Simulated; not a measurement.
# Pt10Sr2, a composed functional: a self-consistent calculation at fixed positions

Program: an electronic-structure code (development build), plane waves with its own PAW datasets. The cell is a slab in vacuum. It was generated, and needn't be a real material.

## Input

Lengths are in Å, energies in eV and positions fractional. Keys for the starting density, mixing and convergence are left out.

```yaml
crystal:
  lattice:
    - [5.576595, 0.0, 0.0]
    - [3.039185, 4.671709, 0.0]
    - [0.0, 0.0, 19.239529]
  atoms:
    - { symbol: Pt, position: [0.539464, 0.002185, 0.177995] }
    - { symbol: Pt, position: [0.585704, 0.969247, 0.406467] }
    - { symbol: Pt, position: [0.017531, 0.494986, 0.183809] }
    - { symbol: Pt, position: [0.081075, 0.473792, 0.415417] }
    - { symbol: Pt, position: [0.525054, 0.492221, 0.174132] }
    - { symbol: Pt, position: [0.579981, 0.432048, 0.409337] }
    - { symbol: Pt, position: [0.677284, 0.669355, 0.060139] }
    - { symbol: Pt, position: [0.698063, 0.654377, 0.292157] }
    - { symbol: Pt, position: [0.343818, 0.328349, 0.059141] }
    - { symbol: Pt, position: [0.374723, 0.31674, 0.290186] }
    - { symbol: Sr, position: [0.990779, 0.995039, 0.061165] }
    - { symbol: Sr, position: [0.024646, 0.973892, 0.304005] }
kpoints:
  mp_grid: { grid: [4, 4, 1], shift: [0.5, 0.0, 0.0] }
magnetization:
  spin_polarized: false
scf:
  occupations: { method: fermi_dirac }
hamiltonian:
  pseudopotentials: { kind: paw }
  xc:
    exchange: { pbe: { weight: 1.0, kappa: 0.51, mu: 0.1581 } }
    correlation: { pbesol: 1.0 }
basis:
  ecutwfc: 420
```

## Result

- Free energy: -131345.6902 eV per cell, -10945.4742 eV per atom (its zero depends on the PAW datasets)
- Energy extrapolated to zero smearing: -131345.5024 eV per cell
- Valence electrons: 200
- k-points at the start of the run: 8
- Spin: not polarised

Electrons near each atom are the smooth valence density's integral over a sphere (radii in Å: Pt 1.40, Sr 1.40). The spheres may overlap, only waves up to 11 Å⁻¹ are summed, and the values aren't ionic charges.

| Atom | Electrons |
|---|---|
| Pt 1 | 17.02 |
| Pt 2 | 16.93 |
| Pt 3 | 17.02 |
| Pt 4 | 16.83 |
| Pt 5 | 16.92 |
| Pt 6 | 16.85 |
| Pt 7 | 16.81 |
| Pt 8 | 16.96 |
| Pt 9 | 16.81 |
| Pt 10 | 16.99 |
| Sr 11 | 8.05 |
| Sr 12 | 8.09 |

Long-wave Fourier components of the smooth valence density, as its integral over the cell times exp(-iG·r), in electrons:

| h k l | d, Å | Re | Im |
|---|---|---|---|
| 0 0 1 | 19.239 | 7.75 | -137 |
| 0 0 2 | 9.620 | -15.1 | -0.86 |
| 0 0 3 | 6.413 | 5.42 | -46.0 |
| 1 1 0 | 4.900 | -42.6 | 15.8 |
| 0 0 4 | 4.810 | -18.4 | 7.91 |
| 1 1 1 | 4.749 | 9.15 | 24.6 |
| 1 1 -1 | 4.749 | -11.1 | -34.4 |
| 1 0 0 | 4.675 | -42.0 | 15.3 |
| 0 1 0 | 4.672 | -41.9 | -6.95 |
| 1 0 1 | 4.542 | 8.26 | 26.3 |
| 1 0 -1 | 4.542 | -13.3 | -33.1 |
| 0 1 1 | 4.540 | -4.13 | 32.8 |
| 0 1 -1 | 4.540 | 4.17 | -24.8 |
| 1 1 2 | 4.367 | -0.40 | 2.35 |

This state isn't known to be the ground state.
